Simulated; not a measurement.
# Cs2S4Ag7, r2SCAN: a self-consistent calculation at fixed positions

Program: an electronic-structure code (development build), plane waves with its own PAW datasets. The system is an isolated atom, molecule or cluster in a periodic box.

## Input

Lengths are in Å, energies in eV and positions fractional. Keys for the starting density, mixing and convergence are left out.

```yaml
crystal:
  lattice:
    - [17.38378, 0.0, 0.0]
    - [0.0, 17.38378, 0.0]
    - [0.0, 0.0, 17.38378]
  atoms:
    - { symbol: Cs, position: [0.4720291, 0.374787447, 0.682834164] }
    - { symbol: S, position: [0.548958951, 0.374787447, 0.376275834] }
    - { symbol: Ag, position: [0.415546174, 0.374787447, 0.428015031] }
    - { symbol: Ag, position: [0.618206032, 0.374787447, 0.513210008] }
    - { symbol: Cs, position: [0.4720291, 0.625212553, 0.682834164] }
    - { symbol: S, position: [0.366587224, 0.5, 0.551739197] }
    - { symbol: S, position: [0.548958951, 0.625212553, 0.376275834] }
    - { symbol: Ag, position: [0.63249146, 0.5, 0.393506279] }
    - { symbol: Ag, position: [0.415546174, 0.625212553, 0.428015031] }
    - { symbol: Ag, position: [0.5, 0.5, 0.5] }
    - { symbol: Ag, position: [0.297340142, 0.5, 0.414805023] }
    - { symbol: Ag, position: [0.618206032, 0.625212553, 0.513210008] }
    - { symbol: S, position: [0.617776285, 0.5, 0.591225633] }
kpoints:
  mp_grid: { grid: [1, 1, 1], shift: [0.0, 0.0, 0.0] }
magnetization:
  spin_polarized: true
scf:
  occupations: { method: gaussian, width: 0.041 }
hamiltonian:
  pseudopotentials: { kind: paw }
  xc: r2scan
basis:
  ecutwfc: 500
```

## Result

- Free energy: -68218.4235 eV per cell, -5247.5710 eV per atom (its zero depends on the PAW datasets)
- Energy extrapolated to zero smearing: -68218.4235 eV per cell
- Valence electrons: 175
- k-points at the start of the run: 1
- Spin: collinear
- Total spin moment of the cell: about 1.0 μB

Electrons near each atom are the smooth valence density's integral over a sphere (radii in Å: Cs 1.40, S 1.32, Ag 1.40). The spheres may overlap, only waves up to 11 Å⁻¹ are summed, and the values aren't ionic charges. The spin moments are the program's own, from other spheres that don't overlap.

| Atom | Electrons | Spin moment, μB |
|---|---|---|
| Cs 1 | 6.67 | 0.01 |
| S 2 | 5.15 | 0.01 |
| Ag 3 | 17.89 | 0.01 |
| Ag 4 | 17.92 | 0.00 |
| Cs 5 | 6.67 | 0.01 |
| S 6 | 5.16 | 0.14 |
| S 7 | 5.15 | 0.01 |
| Ag 8 | 17.90 | 0.00 |
| Ag 9 | 17.89 | 0.01 |
| Ag 10 | 18.06 | 0.00 |
| Ag 11 | 17.87 | 0.11 |
| Ag 12 | 17.92 | 0.00 |
| S 13 | 5.23 | 0.00 |

Long-wave Fourier components of the smooth valence density, as its integral over the cell times exp(-iG·r), in electrons:

| h k l | d, Å | Re | Im |
|---|---|---|---|
| 0 0 1 | 17.384 | -147 | -22.8 |
| 0 1 0 | 17.384 | -142 | 0.00 |
| 1 0 0 | 17.384 | -133 | 2.68 |
| 0 1 1 | 12.292 | 120 | 20.4 |
| 0 1 -1 | 12.292 | 120 | -20.4 |
| 1 0 1 | 12.292 | 104 | 8.20 |
| 1 0 -1 | 12.292 | 117 | -16.4 |
| 1 1 0 | 12.292 | 105 | -0.49 |
| 1 -1 0 | 12.292 | 105 | -0.49 |
| 1 1 1 | 10.037 | -83.5 | -9.27 |
| 1 1 -1 | 10.037 | -93.6 | 11.8 |
| 1 -1 1 | 10.037 | -83.5 | -9.27 |
| 1 -1 -1 | 10.037 | -93.6 | 11.8 |
| 0 0 2 | 8.692 | 85.4 | 46.8 |

This state isn't known to be the ground state.
